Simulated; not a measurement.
# C2O6F4, a composed functional: a self-consistent calculation at fixed positions

Program: an electronic-structure code (development build), plane waves with its own PAW datasets. The cell is a known structure type with other elements put in, at an estimated volume. It was generated, and needn't be a real material.

## Input

Lengths are in Å, energies in eV and positions fractional. Keys for the starting density, mixing and convergence are left out.

```yaml
crystal:
  lattice:
    - [2.228732, 3.860276, 0.0]
    - [-2.228732, 3.860276, 0.0]
    - [0.0, 0.0, 5.126164]
  atoms:
    - { symbol: C, position: [0.0, 0.0, 0.25] }
    - { symbol: C, position: [0.0, 0.0, 0.75] }
    - { symbol: O, position: [0.2911, 0.7089, 0.25] }
    - { symbol: O, position: [0.2911, 0.0, 0.75] }
    - { symbol: O, position: [0.0, 0.2911, 0.25] }
    - { symbol: O, position: [0.7089, 0.2911, 0.75] }
    - { symbol: O, position: [0.7089, 0.0, 0.25] }
    - { symbol: O, position: [0.0, 0.7089, 0.75] }
    - { symbol: F, position: [0.3333, 0.3334, 0.0] }
    - { symbol: F, position: [0.6666, 0.6667, 0.5] }
    - { symbol: F, position: [0.6667, 0.6666, 0.0] }
    - { symbol: F, position: [0.3334, 0.3333, 0.5] }
kpoints:
  mp_grid: { grid: [5, 5, 4], shift: [0.0, 0.0, 0.0] }
magnetization:
  spin_polarized: false
scf:
  occupations: { method: methfessel_paxton, width: 0.1534 }
  lower_state_search: "off"
hamiltonian:
  pseudopotentials: { kind: paw }
  xc:
    exchange: { pbe: { weight: 1.0, kappa: 1.15, mu: 0.1998 } }
    correlation: pbesol
basis:
  ecutwfc: 420
```

## Result

- Free energy: -7115.6155 eV per cell, -592.9680 eV per atom (its zero depends on the PAW datasets)
- Energy extrapolated to zero smearing: -7115.6124 eV per cell
- Valence electrons: 72
- k-points at the start of the run: 33
- Spin: not polarised

Electrons near each atom are the smooth valence density's integral over a sphere (radii in Å: C 1.06, O 0.95, F 0.96). The spheres may overlap, only waves up to 11 Å⁻¹ are summed, and the values aren't ionic charges.

| Atom | Electrons |
|---|---|
| C 1 | 5.87 |
| C 2 | 5.87 |
| O 3 | 5.72 |
| O 4 | 5.72 |
| O 5 | 5.72 |
| O 6 | 5.72 |
| O 7 | 5.72 |
| O 8 | 5.72 |
| F 9 | 6.47 |
| F 10 | 6.47 |
| F 11 | 6.47 |
| F 12 | 6.47 |

Long-wave Fourier components of the smooth valence density, as its integral over the cell times exp(-iG·r), in electrons:

| h k l | d, Å | Re | Im |
|---|---|---|---|
| 0 1 0 | 3.860 | -2.00 | 0.00 |
| 1 0 0 | 3.860 | -2.00 | 0.00 |
| 1 1 0 | 3.860 | -1.99 | 0.00 |
| 0 0 2 | 2.563 | -7.05 | 0.00 |
| 1 -1 0 | 2.229 | 10.9 | 0.00 |
| 1 2 0 | 2.229 | 10.9 | 0.00 |
| 2 1 0 | 2.229 | 10.9 | 0.00 |
| 0 1 2 | 2.135 | -14.1 | 0.00 |
| 0 1 -2 | 2.135 | -14.1 | 0.00 |
| 1 0 2 | 2.135 | -14.1 | 0.00 |
| 1 0 -2 | 2.135 | -14.1 | 0.00 |
| 1 1 2 | 2.135 | -14.1 | 0.00 |
| 1 1 -2 | 2.135 | -14.1 | 0.00 |
| 1 -1 1 | 2.044 | 14.8 | 0.00 |

This state isn't known to be the ground state.
